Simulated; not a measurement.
# Gd4Sn2S10, PBE: a self-consistent calculation at fixed positions

Program: an electronic-structure code (development build), plane waves with its own PAW datasets. The cell is a slab in vacuum. It was generated, and needn't be a real material.

## Input

Lengths are in Å, energies in eV and positions fractional. Keys for the starting density, mixing and convergence are left out.

```yaml
crystal:
  lattice:
    - [7.774668, 0.0, 0.0]
    - [0.08515, -3.890299, 0.0]
    - [0.0, 0.0, 26.64784927]
  atoms:
    - { symbol: Gd, position: [0.441879, 0.521323, 0.46396497] }
    - { symbol: Gd, position: [0.551703, 0.552102, 0.32049782] }
    - { symbol: Gd, position: [0.947234, 0.57568, 0.53665069] }
    - { symbol: Gd, position: [0.04653, 0.583228, 0.67448885] }
    - { symbol: Sn, position: [0.993852, 0.067634, 0.39749945] }
    - { symbol: Sn, position: [0.536432, 0.024995, 0.60397786] }
    - { symbol: S, position: [0.81149, 0.463546, 0.43436293] }
    - { symbol: S, position: [0.177797, 0.496874, 0.36639914] }
    - { symbol: S, position: [0.318018, 0.554293, 0.56276002] }
    - { symbol: S, position: [0.654937, 0.570735, 0.64877505] }
    - { symbol: S, position: [0.147606, 0.073757, 0.4797674] }
    - { symbol: S, position: [0.824246, 0.050088, 0.31897509] }
    - { symbol: S, position: [0.695866, 0.054479, 0.5194059] }
    - { symbol: S, position: [0.346545, 0.113092, 0.68102492] }
    - { symbol: S, position: [0.505741, 0.033227, 0.38762582] }
    - { symbol: S, position: [0.012042, 0.039603, 0.60506452] }
kpoints:
  mp_grid: { grid: [3, 5, 1], shift: [0.0, 0.5, 0.0] }
magnetization:
  spin_polarized: false
scf:
  occupations: { method: fermi_dirac }
  lower_state_search: "off"
hamiltonian:
  pseudopotentials: { kind: paw }
  xc: pbe
efield:
  axis: 3
  dipole_correction: true
basis:
  ecutwfc: 420
```

## Result

- Free energy: -58385.4470 eV per cell, -3649.0904 eV per atom (its zero depends on the PAW datasets)
- Energy extrapolated to zero smearing: -58383.7585 eV per cell
- Valence electrons: 160
- k-points at the start of the run: 8
- Spin: not polarised

Electrons near each atom are the smooth valence density's integral over a sphere (radii in Å: Gd 1.40, Sn 1.40, S 1.32). The spheres may overlap, only waves up to 11 Å⁻¹ are summed, and the values aren't ionic charges.

| Atom | Electrons |
|---|---|
| Gd 1 | 15.74 |
| Gd 2 | 15.85 |
| Gd 3 | 15.85 |
| Gd 4 | 15.81 |
| Sn 5 | 12.43 |
| Sn 6 | 12.26 |
| S 7 | 5.41 |
| S 8 | 5.31 |
| S 9 | 5.24 |
| S 10 | 5.36 |
| S 11 | 5.34 |
| S 12 | 5.29 |
| S 13 | 5.34 |
| S 14 | 5.20 |
| S 15 | 5.36 |
| S 16 | 5.42 |

Long-wave Fourier components of the smooth valence density, as its integral over the cell times exp(-iG·r), in electrons:

| h k l | d, Å | Re | Im |
|---|---|---|---|
| 0 0 1 | 26.648 | -117 | -0.06 |
| 0 0 2 | 13.324 | 29.2 | -0.29 |
| 0 0 3 | 8.883 | 27.7 | 0.34 |
| 1 0 0 | 7.773 | 0.60 | 3.91 |
| 1 0 1 | 7.462 | 7.39 | 11.9 |
| 1 0 -1 | 7.462 | -11.1 | -16.6 |
| 1 0 2 | 6.714 | -0.25 | -11.1 |
| 1 0 -2 | 6.714 | 7.66 | 9.96 |
| 0 0 4 | 6.662 | -21.8 | 0.62 |
| 1 0 3 | 5.849 | -13.8 | -3.90 |
| 1 0 -3 | 5.849 | 7.92 | 7.90 |
| 0 0 5 | 5.330 | -11.5 | -1.52 |
| 1 0 4 | 5.058 | 17.0 | 10.6 |
| 1 0 -4 | 5.058 | -17.5 | -13.0 |

This state isn't known to be the ground state.
